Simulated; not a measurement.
# Bi2Fe2O6, PBEsol: a self-consistent calculation at fixed positions

Program: an electronic-structure code (development build), plane waves with its own PAW datasets. The cell is a slab in vacuum. It was generated, and needn't be a real material.

## Input

Lengths are in Å, energies in eV and positions fractional. Keys for the starting density, mixing and convergence are left out.

```yaml
crystal:
  lattice:
    - [5.883887, 0.0, 0.0]
    - [-2.848259, 5.01361, 0.0]
    - [0.0, 0.0, 20.87577926]
  atoms:
    - { symbol: Bi, position: [0.854573, 0.11938, 0.47020348] }
    - { symbol: Bi, position: [0.23984, 0.817107, 0.58499561] }
    - { symbol: Fe, position: [0.505124, 0.406548, 0.51736967] }
    - { symbol: Fe, position: [0.129941, 0.754665, 0.40717043] }
    - { symbol: O, position: [0.571538, 0.725633, 0.59282957] }
    - { symbol: O, position: [0.60827, 0.228052, 0.56271388] }
    - { symbol: O, position: [0.760059, 0.612821, 0.4602799] }
    - { symbol: O, position: [0.21533, 0.571037, 0.47173564] }
    - { symbol: O, position: [0.245366, 0.095994, 0.44556519] }
    - { symbol: O, position: [0.103537, 0.178696, 0.57627786] }
kpoints:
  mp_grid: { grid: [4, 4, 1], shift: [0.0, 0.5, 0.0] }
magnetization:
  spin_polarized: false
scf:
  occupations: { method: cold, width: 0.1209 }
  lower_state_search: "off"
hamiltonian:
  pseudopotentials: { kind: paw }
  xc: pbesol
efield:
  axis: 3
  dipole_correction: true
basis:
  ecutwfc: 420
```

## Result

- Free energy: -36732.3757 eV per cell, -3673.2376 eV per atom (its zero depends on the PAW datasets)
- Energy extrapolated to zero smearing: -36732.3769 eV per cell
- Valence electrons: 98
- k-points at the start of the run: 8
- Spin: not polarised

Electrons near each atom are the smooth valence density's integral over a sphere (radii in Å: Bi 1.40, Fe 1.40, O 0.95). The spheres may overlap, only waves up to 11 Å⁻¹ are summed, and the values aren't ionic charges.

| Atom | Electrons |
|---|---|
| Bi 1 | 12.45 |
| Bi 2 | 12.49 |
| Fe 3 | 16.21 |
| Fe 4 | 15.53 |
| O 5 | 5.37 |
| O 6 | 5.57 |
| O 7 | 5.49 |
| O 8 | 5.47 |
| O 9 | 5.48 |
| O 10 | 5.33 |

Long-wave Fourier components of the smooth valence density, as its integral over the cell times exp(-iG·r), in electrons:

| h k l | d, Å | Re | Im |
|---|---|---|---|
| 0 0 1 | 20.876 | -89.2 | 1.62 |
| 0 0 2 | 10.438 | 66.0 | -2.20 |
| 0 0 3 | 6.959 | -35.9 | 1.17 |
| 0 0 4 | 5.219 | 7.74 | 1.34 |
| 1 0 0 | 5.116 | 0.16 | -14.8 |
| 1 -1 0 | 5.033 | -2.21 | -12.9 |
| 0 1 0 | 5.014 | -0.53 | 6.59 |
| 1 0 1 | 4.969 | 0.11 | 1.52 |
| 1 0 -1 | 4.969 | 1.76 | 21.9 |
| 1 -1 1 | 4.893 | -3.59 | 14.0 |
| 1 -1 -1 | 4.893 | 4.14 | 8.15 |
| 0 1 1 | 4.875 | 4.99 | -2.53 |
| 0 1 -1 | 4.875 | -1.83 | -3.83 |
| 1 0 2 | 4.594 | -2.63 | 14.0 |

This state isn't known to be the ground state.
